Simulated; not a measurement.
# Sc8Cu8O16, LDA: a self-consistent calculation at fixed positions

Program: an electronic-structure code (development build), plane waves with its own PAW datasets. The cell is a slab in vacuum. It was generated, and needn't be a real material.

## Input

Lengths are in Å, energies in eV and positions fractional. Keys for the starting density, mixing and convergence are left out.

```yaml
crystal:
  lattice:
    - [2.987295, 0.0, 0.0]
    - [-0.026973, -3.652397, 0.0]
    - [0.0, 0.0, 44.56621905]
  atoms:
    - { symbol: Sc, position: [0.485022, 0.542827, 0.23464655] }
    - { symbol: Sc, position: [0.47483, 0.560351, 0.31171543] }
    - { symbol: Sc, position: [0.58081, 0.576285, 0.39708247] }
    - { symbol: Sc, position: [0.518112, 0.635585, 0.47811816] }
    - { symbol: Sc, position: [0.469704, 0.667786, 0.5613097] }
    - { symbol: Sc, position: [0.516342, 0.652419, 0.63970354] }
    - { symbol: Sc, position: [0.575119, 0.680373, 0.72509559] }
    - { symbol: Sc, position: [0.568475, 0.746416, 0.80927258] }
    - { symbol: Cu, position: [0.972905, 0.022433, 0.1925652] }
    - { symbol: Cu, position: [0.019497, 0.077339, 0.27477487] }
    - { symbol: Cu, position: [0.984118, 0.086059, 0.35690501] }
    - { symbol: Cu, position: [0.017079, 0.108739, 0.43907626] }
    - { symbol: Cu, position: [0.023983, 0.124658, 0.51864137] }
    - { symbol: Cu, position: [0.999884, 0.14399, 0.5996324] }
    - { symbol: Cu, position: [0.06305, 0.215229, 0.6833734] }
    - { symbol: Cu, position: [0.062715, 0.216526, 0.76207189] }
    - { symbol: O, position: [0.022998, 0.529806, 0.19072742] }
    - { symbol: O, position: [0.998267, 0.520792, 0.27571386] }
    - { symbol: O, position: [0.047791, 0.565427, 0.35644043] }
    - { symbol: O, position: [0.045181, 0.612698, 0.43722329] }
    - { symbol: O, position: [0.073935, 0.61445, 0.51517845] }
    - { symbol: O, position: [0.041941, 0.691338, 0.60028639] }
    - { symbol: O, position: [0.043, 0.691796, 0.68214851] }
    - { symbol: O, position: [0.066007, 0.697127, 0.76412499] }
    - { symbol: O, position: [0.989866, 0.008792, 0.23257827] }
    - { symbol: O, position: [0.031226, 0.069074, 0.31291262] }
    - { symbol: O, position: [0.019968, 0.094471, 0.39665898] }
    - { symbol: O, position: [0.016865, 0.134698, 0.47907235] }
    - { symbol: O, position: [0.015077, 0.143359, 0.56277225] }
    - { symbol: O, position: [0.057948, 0.187654, 0.64344789] }
    - { symbol: O, position: [0.013886, 0.237754, 0.72425309] }
    - { symbol: O, position: [0.065186, 0.204878, 0.80549338] }
kpoints:
  mp_grid: { grid: [6, 5, 1], shift: [0.0, 0.0, 0.0] }
magnetization:
  spin_polarized: false
scf:
  occupations: { method: fermi_dirac }
  lower_state_search: "off"
hamiltonian:
  pseudopotentials: { kind: paw }
  xc: lda
efield:
  axis: 3
  dipole_correction: true
basis:
  ecutwfc: 420
```

## Result

- Free energy: -78055.7158 eV per cell, -2439.2411 eV per atom (its zero depends on the PAW datasets)
- Energy extrapolated to zero smearing: -78055.4973 eV per cell
- Valence electrons: 336
- k-points at the start of the run: 16
- Spin: not polarised

Electrons near each atom are the smooth valence density's integral over a sphere (radii in Å: Sc 1.40, Cu 1.40, O 0.95). The spheres may overlap, only waves up to 11 Å⁻¹ are summed, and the values aren't ionic charges.

| Atom | Electrons |
|---|---|
| Sc 1 | 9.63 |
| Sc 2 | 9.78 |
| Sc 3 | 9.75 |
| Sc 4 | 9.77 |
| Sc 5 | 9.74 |
| Sc 6 | 9.70 |
| Sc 7 | 9.77 |
| Sc 8 | 9.49 |
| Cu 9 | 19.59 |
| Cu 10 | 20.91 |
| Cu 11 | 20.14 |
| Cu 12 | 20.24 |
| Cu 13 | 20.13 |
| Cu 14 | 20.88 |
| Cu 15 | 20.39 |
| Cu 16 | 20.47 |
| O 17 | 5.62 |
| O 18 | 5.91 |
| O 19 | 5.75 |
| O 20 | 5.76 |
| O 21 | 5.77 |
| O 22 | 5.86 |
| O 23 | 5.76 |
| O 24 | 5.75 |
| O 25 | 5.75 |
| O 26 | 5.80 |
| O 27 | 5.77 |
| O 28 | 5.81 |
| O 29 | 5.85 |
| O 30 | 5.75 |
| O 31 | 5.86 |
| O 32 | 5.60 |

Long-wave Fourier components of the smooth valence density, as its integral over the cell times exp(-iG·r), in electrons:

| h k l | d, Å | Re | Im |
|---|---|---|---|
| 0 0 1 | 44.566 | -145 | -4.74 |
| 0 0 2 | 22.283 | -66.7 | -4.27 |
| 0 0 3 | 14.855 | 5.77 | 1.13 |
| 0 0 4 | 11.142 | 39.7 | 5.86 |
| 0 0 5 | 8.913 | 22.7 | 3.31 |
| 0 0 6 | 7.428 | -8.45 | -0.45 |
| 0 0 7 | 6.367 | -17.5 | -10.9 |
| 0 0 8 | 5.571 | -12.3 | -1.98 |
| 0 0 9 | 4.952 | -2.26 | 3.29 |
| 0 0 10 | 4.457 | 19.0 | 19.7 |
| 0 0 11 | 4.051 | 10.7 | 4.65 |
| 0 0 12 | 3.714 | 2.08 | -60.7 |
| 0 1 0 | 3.652 | 42.7 | -44.8 |
| 0 1 1 | 3.640 | -10.4 | 5.66 |

This state isn't known to be the ground state.
